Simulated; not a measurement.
# Co4Sn4Dy4, PBE: a self-consistent calculation at fixed positions

Program: an electronic-structure code (development build), plane waves with its own PAW datasets. The cell is a slab in vacuum. It was generated, and needn't be a real material.

## Input

Lengths are in Å, energies in eV and positions fractional. Keys for the starting density, mixing and convergence are left out.

```yaml
crystal:
  lattice:
    - [6.9252, 0.0, 0.0]
    - [0.08491, 4.44385, 0.0]
    - [0.0, 0.0, 18.131988]
  atoms:
    - { symbol: Co, position: [0.155072, 0.207639, 0.029803] }
    - { symbol: Co, position: [0.335095, 0.769205, 0.226009] }
    - { symbol: Co, position: [0.67019, 0.252792, 0.172003] }
    - { symbol: Co, position: [0.829634, 0.696707, 0.379384] }
    - { symbol: Sn, position: [0.825054, 0.237887, 0.033591] }
    - { symbol: Sn, position: [0.67492, 0.743931, 0.232127] }
    - { symbol: Sn, position: [0.335323, 0.233061, 0.169782] }
    - { symbol: Sn, position: [0.172196, 0.734013, 0.376104] }
    - { symbol: Dy, position: [0.041152, 0.21487, 0.281559] }
    - { symbol: Dy, position: [0.462308, 0.740032, 0.086248] }
    - { symbol: Dy, position: [0.498586, 0.232294, 0.32111] }
    - { symbol: Dy, position: [0.96208, 0.759264, 0.122294] }
kpoints:
  mp_grid: { grid: [3, 4, 1], shift: [0.0, 0.5, 0.0] }
magnetization:
  spin_polarized: false
scf:
  occupations: { method: fermi_dirac }
  lower_state_search: "off"
hamiltonian:
  pseudopotentials: { kind: paw }
  xc: pbe
basis:
  ecutwfc: 420
```

## Result

- Free energy: -87004.5622 eV per cell, -7250.3802 eV per atom (its zero depends on the PAW datasets)
- Energy extrapolated to zero smearing: -87002.9320 eV per cell
- Valence electrons: 204
- k-points at the start of the run: 6
- Spin: not polarised

Electrons near each atom are the smooth valence density's integral over a sphere (radii in Å: Co 1.39, Sn 1.40, Dy 1.40). The spheres may overlap, only waves up to 11 Å⁻¹ are summed, and the values aren't ionic charges.

| Atom | Electrons |
|---|---|
| Co 1 | 16.47 |
| Co 2 | 17.07 |
| Co 3 | 17.00 |
| Co 4 | 16.32 |
| Sn 5 | 12.44 |
| Sn 6 | 12.70 |
| Sn 7 | 12.82 |
| Sn 8 | 12.37 |
| Dy 9 | 17.99 |
| Dy 10 | 18.06 |
| Dy 11 | 17.97 |
| Dy 12 | 18.04 |

Long-wave Fourier components of the smooth valence density, as the integral over the cell of the density times exp(-iG·r), in electrons:

| h k l | d, Å | Re | Im |
|---|---|---|---|
| 0 0 1 | 18.132 | 45.3 | -145 |
| 0 0 2 | 9.066 | -36.0 | -27.9 |
| 1 0 0 | 6.924 | -0.10 | -3.19 |
| 1 0 1 | 6.468 | -3.61 | 6.26 |
| 1 0 -1 | 6.468 | -0.30 | -13.2 |
| 0 0 3 | 6.044 | 16.9 | -20.2 |
| 1 0 2 | 5.503 | 21.7 | 14.6 |
| 1 0 -2 | 5.503 | 22.1 | -12.6 |
| 1 0 3 | 4.553 | 26.6 | -22.7 |
| 1 0 -3 | 4.553 | 14.2 | 9.17 |
| 0 0 4 | 4.533 | -13.0 | -21.0 |
| 0 1 0 | 4.444 | 6.22 | 0.06 |
| 0 1 1 | 4.316 | 12.5 | -19.8 |
| 0 1 -1 | 4.316 | 3.11 | -11.8 |

This state isn't known to be the ground state. Spin polarisation was switched off, and a magnetic state may lie much lower.
